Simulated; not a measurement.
# Bi2V2O8, LDA: a self-consistent calculation at fixed positions

Program: an electronic-structure code (development build), plane waves with its own PAW datasets. The cell is a slab in vacuum. It was generated, and needn't be a real material.

## Input

Lengths are in Å, energies in eV and positions fractional. Keys for the starting density, mixing and convergence are left out.

```yaml
crystal:
  lattice:
    - [10.039755, 0.0, 0.0]
    - [-0.837152, -6.832261, 0.0]
    - [0.0, 0.0, 10.558761]
  atoms:
    - { symbol: Bi, position: [0.345041, 0.12448, 0.146431], spin: 0.0 }
    - { symbol: Bi, position: [0.988314, 0.309814, 0.194045], spin: 0.0 }
    - { symbol: V, position: [0.064984, 0.810255, 0.043645], spin: 2.0 }
    - { symbol: V, position: [0.709549, 0.991395, 0.090903], spin: 2.0 }
    - { symbol: O, position: [0.23524, 0.851397, 0.066436], spin: 0.0 }
    - { symbol: O, position: [0.977971, 0.576709, 0.043742], spin: 0.0 }
    - { symbol: O, position: [0.513736, 0.970982, 0.065805], spin: 0.0 }
    - { symbol: O, position: [0.786068, 0.218329, 0.074234], spin: 0.0 }
    - { symbol: O, position: [0.35238, 0.516145, 0.185987], spin: 0.0 }
    - { symbol: O, position: [0.149104, 0.24124, 0.015139], spin: 0.0 }
    - { symbol: O, position: [0.001248, 0.956897, 0.155038], spin: 0.0 }
    - { symbol: O, position: [0.613213, 0.541574, 0.108259], spin: 0.0 }
kpoints:
  mp_grid: { grid: [2, 3, 1], shift: [0.0, 0.0, 0.0] }
magnetization:
  spin_polarized: true
scf:
  occupations: { method: gaussian, width: 0.2261 }
hamiltonian:
  pseudopotentials: { kind: paw }
  xc: lda
basis:
  ecutwfc: 420
```

## Result

- Free energy: -34314.8958 eV per cell, -2859.5747 eV per atom (its zero depends on the PAW datasets)
- Energy extrapolated to zero smearing: -34314.8086 eV per cell
- Valence electrons: 104
- k-points at the start of the run: 4
- Spin: collinear
- Total spin moment of the cell: about 0.0 μB

Electrons near each atom are the smooth valence density's integral over a sphere (radii in Å: Bi 1.40, V 1.40, O 0.95). The spheres may overlap, only waves up to 11 Å⁻¹ are summed, and the values aren't ionic charges. The spin moments are the program's own, from other spheres that don't overlap.

| Atom | Electrons | Spin moment, μB |
|---|---|---|
| Bi 1 | 12.52 | 0.03 |
| Bi 2 | 12.46 | 0.05 |
| V 3 | 13.79 | 0.34 |
| V 4 | 12.66 | 1.15 |
| O 5 | 5.62 | -0.03 |
| O 6 | 5.57 | -0.02 |
| O 7 | 5.46 | -0.10 |
| O 8 | 5.61 | -0.10 |
| O 9 | 5.16 | -1.18 |
| O 10 | 5.29 | -0.14 |
| O 11 | 5.59 | -0.03 |
| O 12 | 5.12 | -1.46 |

Long-wave Fourier components of the smooth valence density, as its integral over the cell times exp(-iG·r), in electrons:

| h k l | d, Å | Re | Im |
|---|---|---|---|
| 0 0 1 | 10.559 | 73.6 | -57.7 |
| 1 0 0 | 9.965 | 17.1 | -8.03 |
| 1 0 1 | 7.247 | 7.06 | -10.5 |
| 1 0 -1 | 7.247 | 16.2 | 2.99 |
| 0 1 0 | 6.832 | 19.5 | -8.93 |
| 1 -1 0 | 5.985 | -6.82 | -0.31 |
| 0 1 1 | 5.736 | 6.70 | -7.94 |
| 0 1 -1 | 5.736 | 29.1 | 8.83 |
| 1 1 0 | 5.340 | -2.93 | 0.17 |
| 0 0 2 | 5.279 | 18.0 | -65.3 |
| 1 -1 1 | 5.207 | -3.03 | -4.65 |
| 1 -1 -1 | 5.207 | -12.1 | -6.38 |
| 2 0 0 | 4.983 | 8.48 | -4.27 |
| 1 1 1 | 4.765 | -4.81 | 5.57 |

This state isn't known to be the ground state.
